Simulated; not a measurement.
# S14C, LDA: a self-consistent calculation at fixed positions

Program: an electronic-structure code (development build), plane waves with its own PAW datasets. The cell is a slab in vacuum. It was generated, and needn't be a real material.

## Input

Lengths are in Å, energies in eV and positions fractional. Keys for the starting density, mixing and convergence are left out.

```yaml
crystal:
  lattice:
    - [7.209734, 0.0, 0.0]
    - [-1.031458, -9.880588, 0.0]
    - [0.0, 0.0, 21.41272215]
  atoms:
    - { symbol: S, position: [0.308852, 0.58873, 0.42586521] }
    - { symbol: S, position: [0.024646, 0.24932, 0.40040175] }
    - { symbol: S, position: [0.696475, 0.910503, 0.42460797] }
    - { symbol: S, position: [0.688314, 0.902019, 0.57191362] }
    - { symbol: S, position: [0.017932, 0.259093, 0.60303973] }
    - { symbol: S, position: [0.319469, 0.599006, 0.57531382] }
    - { symbol: S, position: [0.223845, 0.777967, 0.39994115] }
    - { symbol: S, position: [0.25347, 0.789842, 0.58772182] }
    - { symbol: S, position: [0.868069, 0.977522, 0.49463754] }
    - { symbol: S, position: [0.784633, 0.711581, 0.5880948] }
    - { symbol: S, position: [0.167781, 0.520965, 0.49958611] }
    - { symbol: S, position: [0.773126, 0.71559, 0.39696027] }
    - { symbol: C, position: [0.516142, 0.250847, 0.5044036] }
    - { symbol: S, position: [0.378323, 0.110892, 0.49866636] }
    - { symbol: S, position: [0.641091, 0.386427, 0.5002198] }
kpoints:
  mp_grid: { grid: [3, 2, 1], shift: [0.5, 0.0, 0.0] }
magnetization:
  spin_polarized: false
scf:
  occupations: { method: fermi_dirac }
  lower_state_search: "off"
hamiltonian:
  pseudopotentials: { kind: paw }
  xc: lda
efield:
  axis: 3
  dipole_correction: true
basis:
  ecutwfc: 420
```

## Result

- Free energy: -12402.5886 eV per cell, -826.8392 eV per atom (its zero depends on the PAW datasets)
- Energy extrapolated to zero smearing: -12402.1865 eV per cell
- Valence electrons: 88
- k-points at the start of the run: 4
- Spin: not polarised

Electrons near each atom are the smooth valence density's integral over a sphere (radii in Å: S 1.32, C 1.06). The spheres may overlap, only waves up to 11 Å⁻¹ are summed, and the values aren't ionic charges.

| Atom | Electrons |
|---|---|
| S 1 | 5.47 |
| S 2 | 4.75 |
| S 3 | 5.36 |
| S 4 | 5.21 |
| S 5 | 4.75 |
| S 6 | 5.44 |
| S 7 | 5.06 |
| S 8 | 5.17 |
| S 9 | 5.37 |
| S 10 | 5.06 |
| S 11 | 5.58 |
| S 12 | 5.02 |
| C 13 | 4.18 |
| S 14 | 5.47 |
| S 15 | 5.64 |

Long-wave Fourier components of the smooth valence density, as its integral over the cell times exp(-iG·r), in electrons:

| h k l | d, Å | Re | Im |
|---|---|---|---|
| 0 0 1 | 21.413 | -77.5 | -0.96 |
| 0 0 2 | 10.706 | 50.9 | 1.02 |
| 0 1 0 | 9.881 | -0.41 | 13.2 |
| 0 1 1 | 8.972 | 1.12 | -10.5 |
| 0 1 -1 | 8.972 | -0.56 | -9.78 |
| 0 1 2 | 7.261 | -0.63 | 2.90 |
| 0 1 -2 | 7.261 | 0.71 | 1.74 |
| 1 0 0 | 7.171 | 0.83 | -1.24 |
| 0 0 3 | 7.138 | -19.7 | 0.03 |
| 1 0 1 | 6.800 | 1.02 | 0.28 |
| 1 0 -1 | 6.800 | 0.67 | 1.70 |
| 1 -1 0 | 6.113 | 0.85 | 15.8 |
| 1 0 2 | 5.958 | -5.00 | 0.89 |
| 1 0 -2 | 5.958 | -4.59 | -1.60 |

This state isn't known to be the ground state.
